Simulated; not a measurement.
# IGe2HoPt4, PBE: a self-consistent calculation at fixed positions

Program: an electronic-structure code (development build), plane waves with its own PAW datasets. The cell is disordered. It was generated, and needn't be a real material.

## Input

Lengths are in Å, energies in eV and positions fractional. Keys for the starting density, mixing and convergence are left out.

```yaml
crystal:
  lattice:
    - [4.299489, -1.119938, -0.288949]
    - [3.355364, 6.089951, -0.603448]
    - [0.849612, 0.690272, 4.982282]
  atoms:
    - { symbol: I, position: [0.786822, 0.224601, 0.729426] }
    - { symbol: Ge, position: [0.183226, 0.645638, 0.358047] }
    - { symbol: Ge, position: [0.14241, 0.390822, 0.92002] }
    - { symbol: Ho, position: [0.516791, 0.918807, 0.077238] }
    - { symbol: Pt, position: [0.584048, 0.505971, 0.029329] }
    - { symbol: Pt, position: [0.350887, 0.120086, 0.545453] }
    - { symbol: Pt, position: [0.900936, 0.160867, 0.234658] }
    - { symbol: Pt, position: [0.071663, 0.842035, 0.735729] }
kpoints:
  mp_grid: { grid: [4, 3, 4], shift: [0.5, 0.5, 0.0] }
magnetization:
  spin_polarized: false
scf:
  occupations: { method: fermi_dirac }
  lower_state_search: "off"
hamiltonian:
  pseudopotentials: { kind: paw }
  xc: pbe
basis:
  ecutwfc: 420
```

## Result

- Free energy: -77509.2565 eV per cell, -9688.6571 eV per atom (its zero depends on the PAW datasets)
- Energy extrapolated to zero smearing: -77508.8661 eV per cell
- Valence electrons: 138
- k-points at the start of the run: 24
- Spin: not polarised

Electrons near each atom are the smooth valence density's integral over a sphere (radii in Å: I 1.40, Ge 1.40, Ho 1.40, Pt 1.40). The spheres may overlap, only waves up to 11 Å⁻¹ are summed, and the values aren't ionic charges.

| Atom | Electrons |
|---|---|
| I 1 | 15.61 |
| Ge 2 | 12.88 |
| Ge 3 | 13.34 |
| Ho 4 | 19.12 |
| Pt 5 | 17.30 |
| Pt 6 | 17.31 |
| Pt 7 | 17.31 |
| Pt 8 | 17.04 |

Long-wave Fourier components of the smooth valence density, as its integral over the cell times exp(-iG·r), in electrons:

| h k l | d, Å | Re | Im |
|---|---|---|---|
| 0 1 0 | 6.722 | 14.2 | -14.1 |
| 0 0 1 | 5.065 | 17.2 | 3.32 |
| 1 0 0 | 4.308 | 1.76 | -7.30 |
| 0 1 1 | 4.258 | -8.15 | 6.30 |
| 1 1 0 | 4.114 | 14.2 | -3.07 |
| 0 1 -1 | 3.862 | -19.2 | 1.97 |
| 0 2 0 | 3.361 | -0.68 | -3.47 |
| 1 1 1 | 3.356 | -10.8 | -11.5 |
| 1 0 1 | 3.342 | -10.8 | 25.0 |
| 1 -1 0 | 3.280 | -18.8 | 7.70 |
| 1 0 -1 | 3.224 | -15.7 | 4.86 |
| 1 1 -1 | 3.052 | 2.53 | -15.2 |
| 1 2 0 | 3.035 | -24.4 | -5.59 |
| 0 2 1 | 2.941 | 0.64 | 20.8 |

This state isn't known to be the ground state.
